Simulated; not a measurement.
# W, r2SCAN: a self-consistent calculation at fixed positions

Program: an electronic-structure code (development build), plane waves with its own PAW datasets. The cell matches entry 9006505 of the Crystallography Open Database, at 1.025 times its volume per atom.

## Input

Lengths are in Å, energies in eV and positions fractional. Keys for the starting density, mixing and convergence are left out.

```yaml
crystal:
  lattice:
    - [-1.61981764, 1.61981764, 1.61981764]
    - [1.61981764, -1.61981764, 1.61981764]
    - [1.61981764, 1.61981764, -1.61981764]
  atoms:
    - { symbol: W, position: [0.0, 0.0, 0.0] }
kpoints:
  mp_grid: { grid: [8, 8, 8], shift: [0.5, 0.5, 0.5] }
magnetization:
  spin_polarized: false
scf:
  occupations: { method: fermi_dirac }
  lower_state_search: "off"
hamiltonian:
  pseudopotentials: { kind: paw }
  xc: r2scan
basis:
  ecutwfc: 500
```

## Result

- Free energy: -10397.2376 eV per cell, -10397.2376 eV per atom (its zero depends on the PAW datasets)
- Energy extrapolated to zero smearing: -10397.2280 eV per cell
- Valence electrons: 14
- k-points at the start of the run: 26
- Spin: not polarised

Electrons near each atom are the smooth valence density's integral over a sphere (radii in Å: W 1.40). The spheres may overlap, only waves up to 11 Å⁻¹ are summed, and the values aren't ionic charges.

| Atom | Electrons |
|---|---|
| W 1 | 12.47 |

Long-wave Fourier components of the smooth valence density, as its integral over the cell times exp(-iG·r), in electrons:

| h k l | d, Å | Re | Im |
|---|---|---|---|
| 0 1 -1 | 2.291 | 4.96 | 0.00 |
| 1 0 0 | 2.291 | 4.96 | 0.00 |
| 0 0 1 | 2.291 | 4.96 | 0.00 |
| 0 1 0 | 2.291 | 4.96 | 0.00 |
| 1 0 -1 | 2.291 | 4.96 | 0.00 |
| 1 -1 0 | 2.291 | 4.96 | 0.00 |
| 1 1 -1 | 1.620 | 2.30 | 0.00 |
| 1 -1 1 | 1.620 | 2.30 | 0.00 |
| 1 -1 -1 | 1.620 | 2.30 | 0.00 |
| 0 2 -1 | 1.323 | 1.15 | 0.00 |
| 1 0 1 | 1.323 | 1.15 | 0.00 |
| 1 1 0 | 1.323 | 1.15 | 0.00 |
| 1 1 -2 | 1.323 | 1.15 | 0.00 |
| 2 0 -1 | 1.323 | 1.15 | 0.00 |

This state isn't known to be the ground state.
